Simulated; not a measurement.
# CdSe, a composed functional: a self-consistent calculation at fixed positions

Program: an electronic-structure code (development build), plane waves with its own PAW datasets. The cell is a known structure type with other elements put in, at an estimated volume. It was generated, and needn't be a real material.

## Input

Lengths are in Å, energies in eV and positions fractional. Keys for the starting density, mixing and convergence are left out.

```yaml
crystal:
  lattice:
    - [0.0, 2.786877, 2.786877]
    - [2.786877, 0.0, 2.786877]
    - [2.786877, 2.786877, 0.0]
  atoms:
    - { symbol: Cd, position: [0.5, 0.5, 0.5] }
    - { symbol: Se, position: [0.0, 0.0, 0.0] }
kpoints:
  mp_grid: { grid: [3, 3, 3], shift: [0, 0, 0] }
magnetization:
  spin_polarized: false
scf:
  occupations: { method: fermi_dirac, width: 0.0636 }
hamiltonian:
  pseudopotentials: { kind: paw }
  xc: { preset: r2scan0, exx: 0.164 }
basis:
  ecutwfc: 500
```

## Result

The hybrid ran on the mesh above. Its free energy and density were then corrected to a 6×6×6 mesh, by adding the change that an r2SCAN run showed between the two meshes.

- Free energy: -13747.0067 eV per cell, -6873.5034 eV per atom (its zero depends on the PAW datasets)
- Valence electrons: 36
- k-points at the start of the run: 4
- Spin: not polarised

Electrons near each atom are the smooth valence density's integral over a sphere (radii in Å: Cd 1.40, Se 1.40). The spheres may overlap, only waves up to 11 Å⁻¹ are summed, and the values aren't ionic charges.

| Atom | Electrons |
|---|---|
| Cd 1 | 18.61 |
| Se 2 | 15.12 |

Long-wave Fourier components of the smooth valence density, as its integral over the cell times exp(-iG·r), in electrons:

| h k l | d, Å | Re | Im |
|---|---|---|---|
| 0 0 1 | 3.218 | -2.61 | 0.00 |
| 0 1 0 | 3.218 | -2.61 | 0.00 |
| 1 0 0 | 3.218 | -2.61 | 0.00 |
| 1 1 1 | 3.218 | -2.61 | 0.00 |
| 0 1 1 | 2.787 | 23.1 | 0.00 |
| 1 0 1 | 2.787 | 23.1 | 0.00 |
| 1 1 0 | 2.787 | 23.1 | 0.00 |
| 1 2 1 | 1.971 | 16.8 | 0.00 |
| 2 1 1 | 1.971 | 16.8 | 0.00 |
| 0 1 -1 | 1.971 | 16.8 | 0.00 |
| 1 0 -1 | 1.971 | 16.8 | 0.00 |
| 1 1 2 | 1.971 | 16.8 | 0.00 |
| 1 -1 0 | 1.971 | 16.8 | 0.00 |
| 0 1 2 | 1.681 | -0.88 | 0.00 |

This state isn't known to be the ground state.
